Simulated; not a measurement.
# Si16C15B, r2SCAN: a self-consistent calculation at fixed positions

Program: an electronic-structure code (development build), plane waves with its own PAW datasets. The cell is a crystal's, with a point defect. It was generated, and needn't be a real material.

## Input

Lengths are in Å, energies in eV and positions fractional. Keys for the starting density, mixing and convergence are left out.

```yaml
crystal:
  lattice:
    - [6.12682594, 0.0, 0.0]
    - [-3.06341297, 5.30598691, 0.0]
    - [0.0, 0.0, 9.89482389]
  atoms:
    - { symbol: Si, position: [0.166666667, 0.833333333, 0.0] }
    - { symbol: Si, position: [0.166666667, 0.833333333, 0.5] }
    - { symbol: Si, position: [0.176917171, 0.338458585, 0.001860466] }
    - { symbol: Si, position: [0.166666667, 0.333333333, 0.5] }
    - { symbol: Si, position: [0.661541415, 0.823082829, 0.001860466] }
    - { symbol: Si, position: [0.666666667, 0.833333333, 0.5] }
    - { symbol: Si, position: [0.661541415, 0.338458585, 0.001860466] }
    - { symbol: Si, position: [0.666666667, 0.333333333, 0.5] }
    - { symbol: Si, position: [0.333333333, 0.666666667, 0.25] }
    - { symbol: Si, position: [0.333333333, 0.666666667, 0.75] }
    - { symbol: Si, position: [0.333333333, 0.166666667, 0.25] }
    - { symbol: Si, position: [0.333333333, 0.166666667, 0.75] }
    - { symbol: Si, position: [0.833333333, 0.666666667, 0.25] }
    - { symbol: Si, position: [0.833333333, 0.666666667, 0.75] }
    - { symbol: Si, position: [0.833333333, 0.166666667, 0.25] }
    - { symbol: Si, position: [0.833333333, 0.166666667, 0.744196964] }
    - { symbol: C, position: [0.166666667, 0.833333333, 0.1895] }
    - { symbol: C, position: [0.166666667, 0.833333333, 0.6895] }
    - { symbol: C, position: [0.166666667, 0.333333333, 0.1895] }
    - { symbol: C, position: [0.166666667, 0.333333333, 0.6895] }
    - { symbol: C, position: [0.666666667, 0.833333333, 0.1895] }
    - { symbol: C, position: [0.666666667, 0.833333333, 0.6895] }
    - { symbol: C, position: [0.666666667, 0.333333333, 0.1895] }
    - { symbol: C, position: [0.666666667, 0.333333333, 0.6895] }
    - { symbol: C, position: [0.333333333, 0.666666667, 0.4395] }
    - { symbol: C, position: [0.333333333, 0.666666667, 0.9395] }
    - { symbol: C, position: [0.333333333, 0.166666667, 0.4395] }
    - { symbol: C, position: [0.333333333, 0.166666667, 0.9395] }
    - { symbol: C, position: [0.833333333, 0.666666667, 0.4395] }
    - { symbol: C, position: [0.833333333, 0.666666667, 0.9395] }
    - { symbol: C, position: [0.833333333, 0.166666667, 0.4395] }
    - { symbol: B, position: [0.833333333, 0.166666667, 0.9395], spin: 1.0 }
kpoints:
  mp_grid: { grid: [4, 4, 2], shift: [0.0, 0.0, 0.5] }
magnetization:
  spin_polarized: true
scf:
  occupations: { method: fermi_dirac }
hamiltonian:
  pseudopotentials: { kind: paw }
  xc: r2scan
basis:
  ecutwfc: 500
```

## Result

- Free energy: -14163.1257 eV per cell, -442.5977 eV per atom (its zero depends on the PAW datasets)
- Energy extrapolated to zero smearing: -14163.0721 eV per cell
- Valence electrons: 127
- k-points at the start of the run: 5
- Spin: collinear, with every site's spin moment under 0.01 μB

Electrons near each atom are the smooth valence density's integral over a sphere (radii in Å: Si 1.40, C 1.06, B 1.15). The spheres may overlap, only waves up to 11 Å⁻¹ are summed, and the values aren't ionic charges.

| Atom | Electrons |
|---|---|
| Si 1 | 4.62 |
| Si 2 | 4.64 |
| Si 3 | 4.65 |
| Si 4 | 4.65 |
| Si 5 | 4.65 |
| Si 6 | 4.65 |
| Si 7 | 4.65 |
| Si 8 | 4.65 |
| Si 9 | 4.65 |
| Si 10 | 4.63 |
| Si 11 | 4.65 |
| Si 12 | 4.63 |
| Si 13 | 4.65 |
| Si 14 | 4.63 |
| Si 15 | 4.62 |
| Si 16 | 4.66 |
| C 17 | 4.35 |
| C 18 | 4.35 |
| C 19 | 4.36 |
| C 20 | 4.36 |
| C 21 | 4.36 |
| C 22 | 4.36 |
| C 23 | 4.36 |
| C 24 | 4.36 |
| C 25 | 4.35 |
| C 26 | 4.36 |
| C 27 | 4.35 |
| C 28 | 4.36 |
| C 29 | 4.35 |
| C 30 | 4.36 |
| C 31 | 4.35 |
| B 32 | 3.55 |

Long-wave Fourier components of the smooth valence density, as its integral over the cell times exp(-iG·r), in electrons:

| h k l | d, Å | Re | Im |
|---|---|---|---|
| 0 0 1 | 9.895 | -1.02 | -0.47 |
| 1 0 0 | 5.306 | -0.74 | -0.92 |
| 1 -1 0 | 5.306 | 0.74 | -0.92 |
| 0 1 0 | 5.306 | -0.74 | 0.92 |
| 0 0 2 | 4.947 | -0.66 | -0.98 |
| 0 1 1 | 4.676 | -0.98 | 0.78 |
| 0 1 -1 | 4.676 | -0.41 | 1.06 |
| 1 0 1 | 4.676 | -0.41 | -1.06 |
| 1 0 -1 | 4.676 | -0.98 | -0.78 |
| 1 -1 1 | 4.676 | 0.98 | -0.78 |
| 1 -1 -1 | 4.676 | 0.41 | -1.06 |
| 0 1 2 | 3.619 | -1.16 | 0.33 |
| 0 1 -2 | 3.619 | 0.16 | 1.01 |
| 1 0 2 | 3.619 | 0.16 | -1.01 |

This state isn't known to be the ground state.
